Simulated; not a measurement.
# Na2N2O6, PBE: a self-consistent calculation at fixed positions

Program: an electronic-structure code (development build), plane waves with its own PAW datasets. The cell is strained, with displaced atoms. It was generated, and needn't be a real material.

## Input

Lengths are in Å, energies in eV and positions fractional. Keys for the starting density, mixing and convergence are left out.

```yaml
crystal:
  lattice:
    - [2.469483, 4.271165, -0.099699]
    - [-2.50469, 4.291492, -0.001436]
    - [-0.09938, -2.920247, 5.694766]
  atoms:
    - { symbol: Na, position: [0.976575, 0.017114, 0.994396] }
    - { symbol: Na, position: [0.524805, 0.479656, 0.479967] }
    - { symbol: "N", position: [0.22375, 0.258494, 0.731807] }
    - { symbol: "N", position: [0.781058, 0.754169, 0.273796] }
    - { symbol: O, position: [0.543274, 0.985847, 0.7944] }
    - { symbol: O, position: [0.263958, 0.515193, 0.759244] }
    - { symbol: O, position: [0.989051, 0.300708, 0.732065] }
    - { symbol: O, position: [0.506956, 0.004034, 0.244341] }
    - { symbol: O, position: [0.769521, 0.498975, 0.253667] }
    - { symbol: O, position: [0.018069, 0.736495, 0.277638] }
kpoints:
  mp_grid: { grid: [5, 4, 3], shift: [0.0, 0.5, 0.5] }
magnetization:
  spin_polarized: false
scf:
  occupations: { method: fermi_dirac }
  lower_state_search: "off"
hamiltonian:
  pseudopotentials: { kind: paw }
  xc: pbe
basis:
  ecutwfc: 420
```

## Result

- Free energy: -7136.4474 eV per cell, -713.6447 eV per atom (its zero depends on the PAW datasets)
- Energy extrapolated to zero smearing: -7136.4474 eV per cell
- Valence electrons: 64
- k-points at the start of the run: 30
- Spin: not polarised

Electrons near each atom are the smooth valence density's integral over a sphere (radii in Å: Na 1.40, N 1.02, O 0.95). The spheres may overlap, only waves up to 11 Å⁻¹ are summed, and the values aren't ionic charges.

| Atom | Electrons |
|---|---|
| Na 1 | 8.49 |
| Na 2 | 8.51 |
| N 3 | 6.76 |
| N 4 | 7.16 |
| O 5 | 5.61 |
| O 6 | 5.85 |
| O 7 | 6.44 |
| O 8 | 5.90 |
| O 9 | 6.03 |
| O 10 | 6.34 |

Long-wave Fourier components of the smooth valence density, as its integral over the cell times exp(-iG·r), in electrons:

| h k l | d, Å | Re | Im |
|---|---|---|---|
| 0 0 1 | 5.657 | -0.69 | -0.88 |
| 0 1 0 | 4.205 | -2.09 | -0.70 |
| 1 1 -1 | 4.174 | -0.66 | 1.16 |
| 1 0 0 | 4.108 | 1.30 | 3.57 |
| 1 0 -1 | 3.896 | -3.73 | -0.46 |
| 0 1 -1 | 3.812 | 0.88 | 0.22 |
| 1 1 0 | 3.786 | -2.85 | 1.86 |
| 0 1 1 | 3.060 | 28.1 | -0.47 |
| 1 1 -2 | 3.050 | 31.0 | -1.47 |
| 1 0 1 | 2.947 | 22.8 | 0.27 |
| 0 0 2 | 2.828 | -17.3 | 5.41 |
| 1 0 -2 | 2.721 | 0.42 | 3.42 |
| 0 1 -2 | 2.639 | 5.97 | -2.32 |
| 1 1 1 | 2.629 | -0.05 | 0.32 |

This state isn't known to be the ground state.
